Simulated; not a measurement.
# N8Zn4Ge4, PBE: a self-consistent calculation at fixed positions

Program: an electronic-structure code (development build), plane waves with its own PAW datasets. The cell matches entry 1528213 of the Crystallography Open Database, at 0.992 times its volume per atom.

## Input

Lengths are in Å, energies in eV and positions fractional. Keys for the starting density, mixing and convergence are left out.

```yaml
crystal:
  lattice:
    - [5.439729, 0.0, 0.0]
    - [0.0, 6.424147, 0.0]
    - [0.0, 0.0, 5.18041]
  atoms:
    - { symbol: "N", position: [0.07, 0.115, 0.365] }
    - { symbol: "N", position: [0.93, 0.885, 0.865] }
    - { symbol: "N", position: [0.43, 0.615, 0.865] }
    - { symbol: "N", position: [0.57, 0.385, 0.365] }
    - { symbol: Zn, position: [0.083, 0.62, 0.0] }
    - { symbol: Zn, position: [0.917, 0.38, 0.5] }
    - { symbol: Zn, position: [0.417, 0.12, 0.5] }
    - { symbol: Zn, position: [0.583, 0.88, 0.0] }
    - { symbol: Ge, position: [0.083, 0.125, 0.0] }
    - { symbol: Ge, position: [0.917, 0.875, 0.5] }
    - { symbol: Ge, position: [0.417, 0.625, 0.5] }
    - { symbol: Ge, position: [0.583, 0.375, 0.0] }
    - { symbol: "N", position: [0.095, 0.64, 0.385] }
    - { symbol: "N", position: [0.905, 0.36, 0.885] }
    - { symbol: "N", position: [0.405, 0.14, 0.885] }
    - { symbol: "N", position: [0.595, 0.86, 0.385] }
kpoints:
  mp_grid: { grid: [4, 3, 4], shift: [0.5, 0.5, 0.0] }
magnetization:
  spin_polarized: false
scf:
  occupations: { method: fermi_dirac }
  lower_state_search: "off"
hamiltonian:
  pseudopotentials: { kind: paw }
  xc: pbe
basis:
  ecutwfc: 420
```

## Result

- Free energy: -33530.5272 eV per cell, -2095.6580 eV per atom (its zero depends on the PAW datasets)
- Energy extrapolated to zero smearing: -33530.5272 eV per cell
- Valence electrons: 144
- k-points at the start of the run: 12
- Spin: not polarised

Electrons near each atom are the smooth valence density's integral over a sphere (radii in Å: N 1.02, Zn 1.40, Ge 1.40). The spheres may overlap, only waves up to 11 Å⁻¹ are summed, and the values aren't ionic charges.

| Atom | Electrons |
|---|---|
| N 1 | 5.02 |
| N 2 | 5.02 |
| N 3 | 5.02 |
| N 4 | 5.02 |
| Zn 5 | 11.98 |
| Zn 6 | 11.98 |
| Zn 7 | 11.98 |
| Zn 8 | 11.98 |
| Ge 9 | 14.16 |
| Ge 10 | 14.16 |
| Ge 11 | 14.16 |
| Ge 12 | 14.16 |
| N 13 | 5.05 |
| N 14 | 5.05 |
| N 15 | 5.05 |
| N 16 | 5.05 |

Long-wave Fourier components of the smooth valence density, as its integral over the cell times exp(-iG·r), in electrons:

| h k l | d, Å | Re | Im |
|---|---|---|---|
| 1 1 0 | 4.151 | 5.11 | 0.00 |
| 1 -1 0 | 4.151 | 5.11 | 0.00 |
| 0 1 1 | 4.033 | 0.22 | -6.93 |
| 0 1 -1 | 4.033 | -0.22 | -6.93 |
| 1 1 1 | 3.240 | -0.09 | -2.11 |
| 1 1 -1 | 3.240 | 0.09 | -2.11 |
| 1 -1 1 | 3.240 | -0.09 | -2.11 |
| 1 -1 -1 | 3.240 | 0.09 | -2.11 |
| 0 2 0 | 3.212 | 1.29 | 0.00 |
| 1 2 0 | 2.766 | -47.0 | 0.00 |
| 1 -2 0 | 2.766 | 47.0 | 0.00 |
| 2 0 0 | 2.720 | 47.2 | 0.00 |
| 0 0 2 | 2.590 | 66.1 | 24.3 |
| 2 1 0 | 2.505 | -0.46 | 0.00 |

This state isn't known to be the ground state.
